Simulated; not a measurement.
# Zr6Al2Fe, HSE06: a self-consistent calculation at fixed positions

Program: an electronic-structure code (development build), plane waves with its own PAW datasets. The cell is strained, with displaced atoms. It was generated, and needn't be a real material.

## Input

Lengths are in Å, energies in eV and positions fractional. Keys for the starting density, mixing and convergence are left out.

```yaml
crystal:
  lattice:
    - [7.795034, 0.090375, 0.043022]
    - [-3.81925, 6.893647, -0.20291]
    - [0.018252, -0.088863, 3.361918]
  atoms:
    - { symbol: Zr, position: [0.240938, 0.992386, 0.506536] }
    - { symbol: Zr, position: [0.741088, 0.743207, 0.489992] }
    - { symbol: Zr, position: [0.992318, 0.256929, 0.519668] }
    - { symbol: Al, position: [0.33022, 0.663257, 0.516534] }
    - { symbol: Al, position: [0.668769, 0.336727, 0.509041] }
    - { symbol: Fe, position: [0.995717, 0.000721, 0.003758] }
    - { symbol: Zr, position: [0.599767, 0.000502, 0.996157] }
    - { symbol: Zr, position: [0.391122, 0.391149, 0.993056] }
    - { symbol: Zr, position: [0.992648, 0.59937, 0.978136] }
kpoints:
  mp_grid: { grid: [2, 2, 3], shift: [0, 0, 0] }
magnetization:
  spin_polarized: false
scf:
  occupations: { method: fermi_dirac }
hamiltonian:
  pseudopotentials: { kind: paw }
  xc: hse06
basis:
  ecutwfc: 420
```

## Result

The hybrid ran on the mesh above. Its free energy and density were then corrected to a 3×3×5 mesh, by adding the change that a PBE run showed between the two meshes.

- Free energy: -30672.3766 eV per cell, -3408.0418 eV per atom (its zero depends on the PAW datasets)
- Valence electrons: 94
- k-points at the start of the run: 8
- Spin: not polarised

Electrons near each atom are the smooth valence density's integral over a sphere (radii in Å: Zr 1.40, Al 1.40, Fe 1.40). The spheres may overlap, only waves up to 11 Å⁻¹ are summed, and the values aren't ionic charges.

| Atom | Electrons |
|---|---|
| Zr 1 | 10.07 |
| Zr 2 | 10.03 |
| Zr 3 | 10.07 |
| Al 4 | 2.24 |
| Al 5 | 2.27 |
| Fe 6 | 16.06 |
| Zr 7 | 9.93 |
| Zr 8 | 9.94 |
| Zr 9 | 9.99 |

Long-wave Fourier components of the smooth valence density, as its integral over the cell times exp(-iG·r), in electrons:

| h k l | d, Å | Re | Im |
|---|---|---|---|
| 0 1 0 | 6.930 | 16.0 | -0.09 |
| 1 0 0 | 6.862 | 17.0 | 0.90 |
| 1 -1 0 | 6.726 | 16.0 | 0.17 |
| 1 1 0 | 4.016 | -2.47 | 0.48 |
| 1 -2 0 | 3.934 | -2.74 | 0.83 |
| 2 -1 0 | 3.897 | -3.06 | -1.69 |
| 0 2 0 | 3.465 | 15.2 | 0.71 |
| 2 0 0 | 3.431 | 14.9 | 0.60 |
| 2 -2 0 | 3.363 | 15.1 | -0.24 |
| 0 0 1 | 3.358 | 10.4 | 1.89 |
| 0 1 -1 | 3.087 | 2.64 | 0.13 |
| 1 -1 1 | 3.049 | 3.23 | -1.11 |
| 1 0 -1 | 3.035 | 2.16 | -0.90 |
| 1 0 1 | 2.998 | 3.46 | 0.94 |

This state isn't known to be the ground state.
